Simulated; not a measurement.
# Bi4Br4S4, a composed functional: a self-consistent calculation at fixed positions

Program: an electronic-structure code (development build), plane waves with its own PAW datasets. The cell is a known structure type with other elements put in, then strained and with its atoms displaced. It was generated, and needn't be a real material.

## Input

Lengths are in Å, energies in eV and positions fractional. Keys for the starting density, mixing and convergence are left out.

```yaml
crystal:
  lattice:
    - [8.410598, -0.013397, -0.080432]
    - [-0.006501, 3.992755, 0.021694]
    - [-0.097795, 0.054352, 10.305774]
  atoms:
    - { symbol: Bi, position: [0.864231, 0.27845, 0.371107] }
    - { symbol: Bi, position: [0.62214, 0.74965, 0.8687] }
    - { symbol: Bi, position: [0.371355, 0.218558, 0.127723] }
    - { symbol: Bi, position: [0.124389, 0.739136, 0.63228] }
    - { symbol: Br, position: [0.00107, 0.766275, 0.178378] }
    - { symbol: Br, position: [0.484512, 0.267733, 0.663422] }
    - { symbol: Br, position: [0.497167, 0.724471, 0.331791] }
    - { symbol: Br, position: [0.981717, 0.193319, 0.833662] }
    - { symbol: S, position: [0.168614, 0.256102, 0.454315] }
    - { symbol: S, position: [0.351957, 0.773513, 0.940745] }
    - { symbol: S, position: [0.669934, 0.249635, 0.043008] }
    - { symbol: S, position: [0.821416, 0.768731, 0.555192] }
kpoints:
  mp_grid: { grid: [2, 5, 2], shift: [0.5, 0.5, 0.0] }
magnetization:
  spin_polarized: false
scf:
  occupations: { method: gaussian, width: 0.0316 }
  lower_state_search: "off"
hamiltonian:
  pseudopotentials: { kind: paw }
  xc: { exchange: slater, correlation: vwn5 }
basis:
  ecutwfc: 420
```

## Result

- Free energy: -62608.5773 eV per cell, -5217.3814 eV per atom (its zero depends on the PAW datasets)
- Energy extrapolated to zero smearing: -62608.5773 eV per cell
- Valence electrons: 112
- k-points at the start of the run: 10
- Spin: not polarised

Electrons near each atom are the smooth valence density's integral over a sphere (radii in Å: Bi 1.40, Br 1.40, S 1.32). The spheres may overlap, only waves up to 11 Å⁻¹ are summed, and the values aren't ionic charges.

| Atom | Electrons |
|---|---|
| Bi 1 | 12.62 |
| Bi 2 | 12.75 |
| Bi 3 | 12.62 |
| Bi 4 | 12.63 |
| Br 5 | 5.99 |
| Br 6 | 5.98 |
| Br 7 | 5.97 |
| Br 8 | 5.98 |
| S 9 | 5.18 |
| S 10 | 5.32 |
| S 11 | 5.21 |
| S 12 | 5.17 |

Long-wave Fourier components of the smooth valence density, as its integral over the cell times exp(-iG·r), in electrons:

| h k l | d, Å | Re | Im |
|---|---|---|---|
| 0 0 1 | 10.304 | -0.36 | 0.99 |
| 1 0 0 | 8.409 | -1.40 | 0.81 |
| 1 0 -1 | 6.577 | -22.4 | 0.50 |
| 1 0 1 | 6.455 | -22.1 | -0.18 |
| 0 0 2 | 5.152 | 0.68 | 0.62 |
| 1 0 -2 | 4.431 | 21.6 | 1.47 |
| 1 0 2 | 4.356 | -23.9 | -0.51 |
| 2 0 0 | 4.205 | 8.68 | 2.04 |
| 0 1 0 | 3.993 | 1.11 | 0.50 |
| 2 0 -1 | 3.919 | -21.6 | -0.53 |
| 2 0 1 | 3.867 | 24.6 | 1.72 |
| 0 1 1 | 3.736 | -13.7 | 0.73 |
| 0 1 -1 | 3.710 | 22.7 | -0.81 |
| 1 -1 0 | 3.611 | -0.40 | -1.69 |

This state isn't known to be the ground state.
